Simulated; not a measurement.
# Cs2Zr2Cu2Se6, a composed functional: a self-consistent calculation at fixed positions

Program: an electronic-structure code (development build), plane waves with its own PAW datasets. The cell is disordered. It was generated, and needn't be a real material.

## Input

Lengths are in Å, energies in eV and positions fractional. Keys for the starting density, mixing and convergence are left out.

```yaml
crystal:
  lattice:
    - [7.395511, -1.069801, 0.516311]
    - [0.3405, 7.763686, 2.060466]
    - [-1.082759, -0.624132, 5.532215]
  atoms:
    - { symbol: Cs, position: [0.681069, 0.155044, 0.227716] }
    - { symbol: Cs, position: [0.158808, 0.153629, 0.944152] }
    - { symbol: Zr, position: [0.095746, 0.421938, 0.390037] }
    - { symbol: Zr, position: [0.437556, 0.544278, 0.094588] }
    - { symbol: Cu, position: [0.694983, 0.840406, 0.881332] }
    - { symbol: Cu, position: [0.451196, 0.671723, 0.577367] }
    - { symbol: Se, position: [0.115914, 0.772359, 0.220743] }
    - { symbol: Se, position: [0.285779, 0.955294, 0.519093] }
    - { symbol: Se, position: [0.146725, 0.707063, 0.793925] }
    - { symbol: Se, position: [0.560028, 0.361714, 0.649935] }
    - { symbol: Se, position: [0.822434, 0.580319, 0.726855] }
    - { symbol: Se, position: [0.800464, 0.635342, 0.267787] }
kpoints:
  mp_grid: { grid: [3, 3, 3], shift: [0.0, 0.5, 0.5] }
magnetization:
  spin_polarized: false
scf:
  occupations: { method: fermi_dirac, width: 0.0653 }
  lower_state_search: "off"
hamiltonian:
  pseudopotentials: { kind: paw }
  xc: { exchange: r2scan, correlation: pbesol }
basis:
  ecutwfc: 500
```

## Result

- Free energy: -65967.9516 eV per cell, -5497.3293 eV per atom (its zero depends on the PAW datasets)
- Energy extrapolated to zero smearing: -65967.8897 eV per cell
- Valence electrons: 176
- k-points at the start of the run: 14
- Spin: not polarised

Electrons near each atom are the smooth valence density's integral over a sphere (radii in Å: Cs 1.40, Zr 1.40, Cu 1.40, Se 1.40). The spheres may overlap, only waves up to 11 Å⁻¹ are summed, and the values aren't ionic charges.

| Atom | Electrons |
|---|---|
| Cs 1 | 6.70 |
| Cs 2 | 6.74 |
| Zr 3 | 9.83 |
| Zr 4 | 9.77 |
| Cu 5 | 18.20 |
| Cu 6 | 18.28 |
| Se 7 | 15.10 |
| Se 8 | 15.04 |
| Se 9 | 15.08 |
| Se 10 | 14.99 |
| Se 11 | 15.02 |
| Se 12 | 15.13 |

Long-wave Fourier components of the smooth valence density, as its integral over the cell times exp(-iG·r), in electrons:

| h k l | d, Å | Re | Im |
|---|---|---|---|
| 0 1 0 | 7.949 | -30.1 | 57.7 |
| 1 0 0 | 7.433 | -9.59 | -1.22 |
| 1 -1 0 | 5.614 | 1.50 | -23.1 |
| 0 0 1 | 5.593 | -14.9 | 17.4 |
| 1 1 0 | 5.261 | 4.15 | -7.25 |
| 0 1 1 | 4.879 | 1.73 | 0.30 |
| 1 0 -1 | 4.691 | 20.8 | 35.1 |
| 1 -1 -1 | 4.332 | 16.3 | 6.74 |
| 0 1 -1 | 4.320 | 18.4 | 7.36 |
| 1 0 1 | 4.276 | 6.24 | -3.00 |
| 0 2 0 | 3.974 | -17.3 | -11.9 |
| 1 1 1 | 3.865 | -5.32 | 24.6 |
| 1 1 -1 | 3.800 | -18.1 | 22.9 |
| 2 0 0 | 3.716 | -17.7 | -19.8 |

This state isn't known to be the ground state.
